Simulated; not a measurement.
# Sr4I4As4, r2SCAN: a self-consistent calculation at fixed positions

Program: an electronic-structure code (development build), plane waves with its own PAW datasets. The cell is disordered. It was generated, and needn't be a real material.

## Input

Lengths are in Å, energies in eV and positions fractional. Keys for the starting density, mixing and convergence are left out.

```yaml
crystal:
  lattice:
    - [8.129475, 0.063902, -0.431312]
    - [0.648714, 8.341447, 0.680572]
    - [-0.746071, 1.770302, 6.017572]
  atoms:
    - { symbol: Sr, position: [0.839763, 0.814017, 0.086866] }
    - { symbol: Sr, position: [0.863148, 0.445069, 0.8853] }
    - { symbol: Sr, position: [0.498695, 0.662957, 0.399738] }
    - { symbol: Sr, position: [0.65853, 0.202781, 0.562169] }
    - { symbol: I, position: [0.188062, 0.606016, 0.050453] }
    - { symbol: I, position: [0.45033, 0.778639, 0.827589] }
    - { symbol: I, position: [0.125253, 0.104149, 0.929035] }
    - { symbol: I, position: [0.010006, 0.386939, 0.441674] }
    - { symbol: As, position: [0.506334, 0.363599, 0.009437] }
    - { symbol: As, position: [0.483229, 0.042751, 0.008938] }
    - { symbol: As, position: [0.808243, 0.844721, 0.561196] }
    - { symbol: As, position: [0.278297, 0.239379, 0.285033] }
kpoints:
  mp_grid: { grid: [3, 3, 3], shift: [0.0, 0.5, 0.0] }
magnetization:
  spin_polarized: false
scf:
  occupations: { method: fermi_dirac, width: 0.0141 }
  lower_state_search: "off"
hamiltonian:
  pseudopotentials: { kind: paw }
  xc: r2scan
basis:
  ecutwfc: 500
```

## Result

- Free energy: -63795.3305 eV per cell, -5316.2775 eV per atom (its zero depends on the PAW datasets)
- Energy extrapolated to zero smearing: -63795.3262 eV per cell
- Valence electrons: 168
- k-points at the start of the run: 14
- Spin: not polarised

Electrons near each atom are the smooth valence density's integral over a sphere (radii in Å: Sr 1.40, I 1.40, As 1.40). The spheres may overlap, only waves up to 11 Å⁻¹ are summed, and the values aren't ionic charges.

| Atom | Electrons |
|---|---|
| Sr 1 | 8.03 |
| Sr 2 | 8.04 |
| Sr 3 | 8.01 |
| Sr 4 | 8.03 |
| I 5 | 15.21 |
| I 6 | 15.18 |
| I 7 | 15.15 |
| I 8 | 15.17 |
| As 9 | 13.92 |
| As 10 | 13.92 |
| As 11 | 13.97 |
| As 12 | 13.79 |

Long-wave Fourier components of the smooth valence density, as its integral over the cell times exp(-iG·r), in electrons:

| h k l | d, Å | Re | Im |
|---|---|---|---|
| 1 0 0 | 7.938 | -10.8 | -11.8 |
| 0 1 0 | 7.785 | -2.17 | -7.22 |
| 1 1 0 | 6.027 | -27.2 | -0.59 |
| 0 0 1 | 5.796 | 30.4 | -0.51 |
| 0 1 1 | 5.771 | -9.21 | 14.0 |
| 1 0 -1 | 5.226 | -2.62 | -23.3 |
| 1 -1 0 | 5.184 | 3.99 | 11.6 |
| 1 -1 -1 | 4.896 | -3.17 | -9.82 |
| 1 1 1 | 4.468 | 27.6 | 16.8 |
| 1 0 1 | 4.277 | -33.1 | -30.6 |
| 0 1 -1 | 4.000 | 19.6 | -12.1 |
| 0 2 1 | 3.975 | 14.9 | -18.0 |
| 2 0 0 | 3.969 | 17.2 | 4.06 |
| 1 1 -1 | 3.937 | -7.42 | -10.9 |

This state isn't known to be the ground state.
